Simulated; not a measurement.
# CmO2, r2SCAN0: a self-consistent calculation at fixed positions

Program: an electronic-structure code (development build), plane waves with its own PAW datasets. The cell is strained, with displaced atoms. It was generated, and needn't be a real material.

## Input

Lengths are in Å, energies in eV and positions fractional. Keys for the starting density, mixing and convergence are left out.

```yaml
crystal:
  lattice:
    - [-0.02967, 2.674416, 2.637055]
    - [2.607152, 0.010044, 2.597341]
    - [2.6227, 2.65025, -0.005505]
  atoms:
    - { symbol: Cm, position: [0.022405, 0.991941, 0.001896], spin: 7.0 }
    - { symbol: O, position: [0.245294, 0.249135, 0.256014] }
    - { symbol: O, position: [0.76006, 0.732791, 0.767214] }
kpoints:
  mp_grid: { grid: [6, 6, 6], shift: [0, 0, 0] }
magnetization:
  spin_polarized: true
scf:
  occupations: { method: fermi_dirac, width: 0.0407 }
hamiltonian:
  pseudopotentials: { kind: paw }
  xc: r2scan0
basis:
  ecutwfc: 500
```

## Result

- Free energy: -17332.2242 eV per cell, -5777.4081 eV per atom (its zero depends on the PAW datasets)
- Energy extrapolated to zero smearing: -17332.2242 eV per cell
- Valence electrons: 30
- k-points at the start of the run: 112
- Spin: collinear
- Total spin moment of the cell: about 6.0 μB

Electrons near each atom are the smooth valence density's integral over a sphere (radii in Å: Cm 1.40, O 0.95). The spheres may overlap, only waves up to 11 Å⁻¹ are summed, and the values aren't ionic charges. The spin moments are the program's own, from other spheres that don't overlap.

| Atom | Electrons | Spin moment, μB |
|---|---|---|
| Cm 1 | 15.46 | 5.69 |
| O 2 | 5.83 | -0.09 |
| O 3 | 5.83 | -0.10 |

Long-wave Fourier components of the smooth valence density, as the integral over the cell of the density times exp(-iG·r), in electrons:

| h k l | d, Å | Re | Im |
|---|---|---|---|
| 1 0 0 | 3.079 | 10.1 | -1.36 |
| 0 0 1 | 3.042 | 9.94 | -0.14 |
| 1 1 1 | 3.033 | 9.26 | -0.96 |
| 0 1 0 | 3.018 | 9.07 | 0.46 |
| 1 0 1 | 2.657 | -0.20 | -0.51 |
| 0 1 1 | 2.629 | -0.20 | 0.45 |
| 1 1 0 | 2.619 | -0.23 | -1.07 |
| 2 1 1 | 1.878 | 10.1 | -1.40 |
| 1 -1 0 | 1.874 | 10.2 | -1.30 |
| 1 0 -1 | 1.872 | 10.2 | -0.28 |
| 1 1 2 | 1.864 | 10.1 | -1.11 |
| 0 1 -1 | 1.853 | 10.0 | 1.00 |
| 1 2 1 | 1.840 | 9.96 | -0.10 |
| 2 0 1 | 1.609 | 2.58 | -0.89 |

This state isn't known to be the ground state. An open f shell has many self-consistent states, and a run often ends in a higher one.
